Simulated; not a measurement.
# WO2, r2SCAN: a self-consistent calculation at fixed positions

Program: an electronic-structure code (development build), plane waves with its own PAW datasets. The cell is a known structure type with other elements put in, at an estimated volume. It was generated, and needn't be a real material.

## Input

Lengths are in Å, energies in eV and positions fractional. Keys for the starting density, mixing and convergence are left out.

```yaml
crystal:
  lattice:
    - [1.425544, 2.469111, 0.0]
    - [-1.425544, 2.469111, 0.0]
    - [0.0, -1.646074, 5.393065]
  atoms:
    - { symbol: W, position: [0.0, 0.0, 0.0] }
    - { symbol: O, position: [0.177, 0.177, 0.531] }
    - { symbol: O, position: [0.823, 0.823, 0.469] }
kpoints:
  mp_grid: { grid: [7, 7, 4], shift: [0.0, 0.0, 0.5] }
magnetization:
  spin_polarized: false
scf:
  occupations: { method: fermi_dirac }
  lower_state_search: "off"
hamiltonian:
  pseudopotentials: { kind: paw }
  xc: r2scan
basis:
  ecutwfc: 500
```

## Result

- Free energy: -11522.5816 eV per cell, -3840.8605 eV per atom (its zero depends on the PAW datasets)
- Energy extrapolated to zero smearing: -11522.5537 eV per cell
- Valence electrons: 26
- k-points at the start of the run: 56
- Spin: not polarised

Electrons near each atom are the smooth valence density's integral over a sphere (radii in Å: W 1.40, O 0.95). The spheres may overlap, only waves up to 11 Å⁻¹ are summed, and the values aren't ionic charges.

| Atom | Electrons |
|---|---|
| W 1 | 12.15 |
| O 2 | 5.46 |
| O 3 | 5.46 |

Long-wave Fourier components of the smooth valence density, as the integral over the cell of the density times exp(-iG·r), in electrons:

| h k l | d, Å | Re | Im |
|---|---|---|---|
| 0 0 1 | 5.393 | 0.73 | 0.00 |
| 0 0 2 | 2.696 | 14.0 | 0.00 |
| 0 1 0 | 2.441 | 8.51 | 0.00 |
| 1 0 0 | 2.441 | 8.51 | 0.00 |
| 1 1 -1 | 2.441 | 8.51 | 0.00 |
| 0 1 -1 | 2.362 | 0.74 | 0.00 |
| 1 0 -1 | 2.362 | 0.74 | 0.00 |
| 1 1 0 | 2.362 | 0.73 | 0.00 |
| 0 1 1 | 2.107 | 2.70 | 0.00 |
| 1 0 1 | 2.107 | 2.70 | 0.00 |
| 1 1 -2 | 2.107 | 2.70 | 0.00 |
| 0 1 -2 | 1.963 | 8.09 | 0.00 |
| 1 0 -2 | 1.963 | 8.09 | 0.00 |
| 1 1 1 | 1.963 | 8.09 | 0.00 |

This state isn't known to be the ground state.
